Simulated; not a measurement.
# F8Cr2K3Na, a composed functional +U: a self-consistent calculation at fixed positions

Program: an electronic-structure code (development build), plane waves with its own PAW datasets. The cell is a known structure type with other elements put in, then strained and with its atoms displaced. It was generated, and needn't be a real material.

## Input

Lengths are in Å, energies in eV and positions fractional. Keys for the starting density, mixing and convergence are left out.

```yaml
crystal:
  lattice:
    - [5.996393, -0.117129, 0.071815]
    - [-3.099634, 5.174262, 0.000789]
    - [0.092227, 0.054417, 7.965178]
  atoms:
    - { symbol: F, position: [0.163313, 0.81265, 0.307837] }
    - { symbol: F, position: [0.183161, 0.349417, 0.315327] }
    - { symbol: F, position: [0.645909, 0.810001, 0.309057] }
    - { symbol: F, position: [0.818469, 0.176538, 0.699415] }
    - { symbol: F, position: [0.339031, 0.176434, 0.702505] }
    - { symbol: F, position: [0.82526, 0.648211, 0.697038] }
    - { symbol: F, position: [0.327209, 0.677126, 0.018686] }
    - { symbol: F, position: [0.644091, 0.314826, 0.979903] }
    - { symbol: Cr, position: [0.353725, 0.679474, 0.227369] }
    - { symbol: Cr, position: [0.665418, 0.334854, 0.767533] }
    - { symbol: K, position: [0.333654, 0.648161, 0.664668] }
    - { symbol: K, position: [0.656713, 0.335828, 0.332895] }
    - { symbol: Na, position: [0.011007, 0.00568, 0.497536] }
    - { symbol: K, position: [0.025471, 0.003526, 0.999345] }
kpoints:
  mp_grid: { grid: [4, 4, 3], shift: [0.0, 0.5, 0.0] }
magnetization:
  spin_polarized: false
scf:
  occupations: { method: gaussian, width: 0.1341 }
  lower_state_search: "off"
hamiltonian:
  pseudopotentials: { kind: paw }
  xc: { exchange: rpbe, correlation: lyp }
  hubbard:
    projectors: all-electron-ortho-atomic
    sites: [{ species: Cr, l: d, u_eff: 2.01 }]
basis:
  ecutwfc: 420
```

## Result

- Free energy: -19379.9055 eV per cell, -1384.2790 eV per atom (its zero depends on the PAW datasets)
- Energy extrapolated to zero smearing: -19379.8748 eV per cell
- Valence electrons: 120
- k-points at the start of the run: 24
- Spin: not polarised

Electrons near each atom are the smooth valence density's integral over a sphere (radii in Å: F 0.96, Cr 1.40, K 1.40, Na 1.40). The spheres may overlap, only waves up to 11 Å⁻¹ are summed, and the values aren't ionic charges.

| Atom | Electrons |
|---|---|
| F 1 | 6.76 |
| F 2 | 6.77 |
| F 3 | 6.86 |
| F 4 | 6.81 |
| F 5 | 6.80 |
| F 6 | 6.83 |
| F 7 | 6.82 |
| F 8 | 6.81 |
| Cr 9 | 15.93 |
| Cr 10 | 16.13 |
| K 11 | 7.81 |
| K 12 | 7.81 |
| Na 13 | 8.33 |
| K 14 | 7.78 |

Eigenvalues of the Hubbard occupation matrices (for one spin):

- Cr 9 3d: 0.13 0.17 0.17 0.90 0.98
- Cr 10 3d: 0.15 0.16 0.17 0.90 0.97

Long-wave Fourier components of the smooth valence density, as its integral over the cell times exp(-iG·r), in electrons:

| h k l | d, Å | Re | Im |
|---|---|---|---|
| 0 0 1 | 7.963 | -5.61 | 0.39 |
| 1 -1 0 | 5.261 | -4.21 | -1.80 |
| 0 1 0 | 5.112 | -6.46 | -0.16 |
| 1 0 0 | 5.082 | -8.55 | -1.95 |
| 1 -1 1 | 4.417 | 13.8 | -1.85 |
| 1 -1 -1 | 4.363 | -30.1 | -0.78 |
| 1 0 1 | 4.339 | -29.3 | 0.53 |
| 0 1 1 | 4.331 | 19.3 | -0.54 |
| 0 1 -1 | 4.274 | -28.6 | 0.73 |
| 1 0 -1 | 4.231 | 13.8 | -2.07 |
| 0 0 2 | 3.981 | -30.0 | 1.48 |
| 1 -1 2 | 3.196 | 22.1 | 0.87 |
| 1 0 2 | 3.177 | 9.93 | -2.52 |
| 0 1 2 | 3.164 | 24.3 | -0.01 |

This state isn't known to be the ground state.
